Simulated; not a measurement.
# La3SSi, a composed functional: a self-consistent calculation at fixed positions

Program: an electronic-structure code (development build), plane waves with its own PAW datasets. The cell is a known structure type with other elements put in, at an estimated volume. It was generated, and needn't be a real material.

## Input

Lengths are in Å, energies in eV and positions fractional. Keys for the starting density, mixing and convergence are left out.

```yaml
crystal:
  lattice:
    - [5.114389, 0.0, 0.0]
    - [0.0, 5.114389, 0.0]
    - [0.0, 0.0, 5.114389]
  atoms:
    - { symbol: La, position: [0.5, 0.5, 0.0] }
    - { symbol: La, position: [0.0, 0.5, 0.5] }
    - { symbol: La, position: [0.5, 0.0, 0.5] }
    - { symbol: S, position: [0.5, 0.5, 0.5] }
    - { symbol: Si, position: [0.0, 0.0, 0.0] }
kpoints:
  mp_grid: { grid: [2, 2, 2], shift: [0, 0, 0] }
magnetization:
  spin_polarized: false
scf:
  occupations: { method: methfessel_paxton, width: 0.1148 }
hamiltonian:
  pseudopotentials: { kind: paw }
  xc: { preset: r2scan0, exx: 0.288 }
basis:
  ecutwfc: 500
```

## Result

The hybrid ran on the mesh above. Its free energy and density were then corrected to a 4×4×4 mesh, by adding the change that an r2SCAN run showed between the two meshes.

- Free energy: -20341.4311 eV per cell, -4068.2862 eV per atom (its zero depends on the PAW datasets)
- Valence electrons: 43
- k-points at the start of the run: 4
- Spin: not polarised

Electrons near each atom are the smooth valence density's integral over a sphere (radii in Å: La 1.40, S 1.32, Si 1.40). The spheres may overlap, only waves up to 11 Å⁻¹ are summed, and the values aren't ionic charges.

| Atom | Electrons |
|---|---|
| La 1 | 8.37 |
| La 2 | 8.37 |
| La 3 | 8.37 |
| S 4 | 6.16 |
| Si 5 | 2.93 |

Long-wave Fourier components of the smooth valence density, as its integral over the cell times exp(-iG·r), in electrons:

| h k l | d, Å | Re | Im |
|---|---|---|---|
| 0 0 1 | 5.114 | -9.34 | 0.00 |
| 0 1 0 | 5.114 | -9.34 | 0.00 |
| 1 0 0 | 5.114 | -9.34 | 0.00 |
| 0 1 1 | 3.616 | 0.04 | 0.00 |
| 0 1 -1 | 3.616 | 0.04 | 0.00 |
| 1 0 1 | 3.616 | 0.04 | 0.00 |
| 1 0 -1 | 3.616 | 0.04 | 0.00 |
| 1 1 0 | 3.616 | 0.04 | 0.00 |
| 1 -1 0 | 3.616 | 0.04 | 0.00 |
| 1 1 1 | 2.953 | 9.87 | 0.00 |
| 1 1 -1 | 2.953 | 9.87 | 0.00 |
| 1 -1 1 | 2.953 | 9.87 | 0.00 |
| 1 -1 -1 | 2.953 | 9.87 | 0.00 |
| 0 0 2 | 2.557 | 11.0 | 0.00 |

This state isn't known to be the ground state.
